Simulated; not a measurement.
# In2ZnTe4, PBE: a self-consistent calculation at fixed positions

Program: an electronic-structure code (development build), plane waves with its own PAW datasets. The cell matches entry 1537378 of the Crystallography Open Database, at 1.007 times its volume per atom.

## Input

Lengths are in Å, energies in eV and positions fractional. Keys for the starting density, mixing and convergence are left out.

```yaml
crystal:
  lattice:
    - [0.0, 6.136587, 0.0]
    - [6.136587, 0.0, 0.0]
    - [3.068294, 3.068294, -6.134582]
  atoms:
    - { symbol: In, position: [0.5, 0.5, 0.0] }
    - { symbol: In, position: [0.75, 0.25, 0.5] }
    - { symbol: Zn, position: [0.0, 0.0, 0.0] }
    - { symbol: Te, position: [0.375, 0.375, 0.75] }
    - { symbol: Te, position: [0.625, 0.125, 0.25] }
    - { symbol: Te, position: [0.875, 0.875, 0.75] }
    - { symbol: Te, position: [0.125, 0.625, 0.25] }
kpoints:
  mp_grid: { grid: [4, 4, 3], shift: [0.0, 0.0, 0.0] }
magnetization:
  spin_polarized: false
scf:
  occupations: { method: fermi_dirac }
  lower_state_search: "off"
hamiltonian:
  pseudopotentials: { kind: paw }
  xc: pbe
basis:
  ecutwfc: 420
```

## Result

- Free energy: -42436.1076 eV per cell, -6062.3011 eV per atom (its zero depends on the PAW datasets)
- Energy extrapolated to zero smearing: -42436.1074 eV per cell
- Valence electrons: 102
- k-points at the start of the run: 26
- Spin: not polarised

Electrons near each atom are the smooth valence density's integral over a sphere (radii in Å: In 1.40, Zn 1.40, Te 1.40). The spheres may overlap, only waves up to 11 Å⁻¹ are summed, and the values aren't ionic charges.

| Atom | Electrons |
|---|---|
| In 1 | 11.65 |
| In 2 | 11.67 |
| Zn 3 | 11.23 |
| Te 4 | 14.25 |
| Te 5 | 14.25 |
| Te 6 | 14.25 |
| Te 7 | 14.25 |

Long-wave Fourier components of the smooth valence density, as its integral over the cell times exp(-iG·r), in electrons:

| h k l | d, Å | Re | Im |
|---|---|---|---|
| 0 0 1 | 6.135 | 10.8 | 0.00 |
| 0 1 0 | 5.488 | -0.13 | -10.6 |
| 0 1 1 | 5.488 | -0.13 | 10.6 |
| 1 0 0 | 5.488 | -0.13 | 10.6 |
| 1 0 1 | 5.488 | -0.13 | -10.6 |
| 1 1 1 | 4.339 | 9.69 | 0.00 |
| 1 -1 0 | 4.339 | 9.69 | 0.00 |
| 1 1 0 | 3.543 | 26.3 | 42.9 |
| 1 1 2 | 3.543 | 26.3 | -42.9 |
| 1 -1 1 | 3.543 | 26.3 | 42.9 |
| 1 -1 -1 | 3.543 | 26.3 | -42.9 |
| 0 1 2 | 3.403 | 0.66 | -8.18 |
| 0 1 -1 | 3.403 | 0.66 | 8.18 |
| 1 0 2 | 3.403 | 0.66 | 8.18 |

This state isn't known to be the ground state.
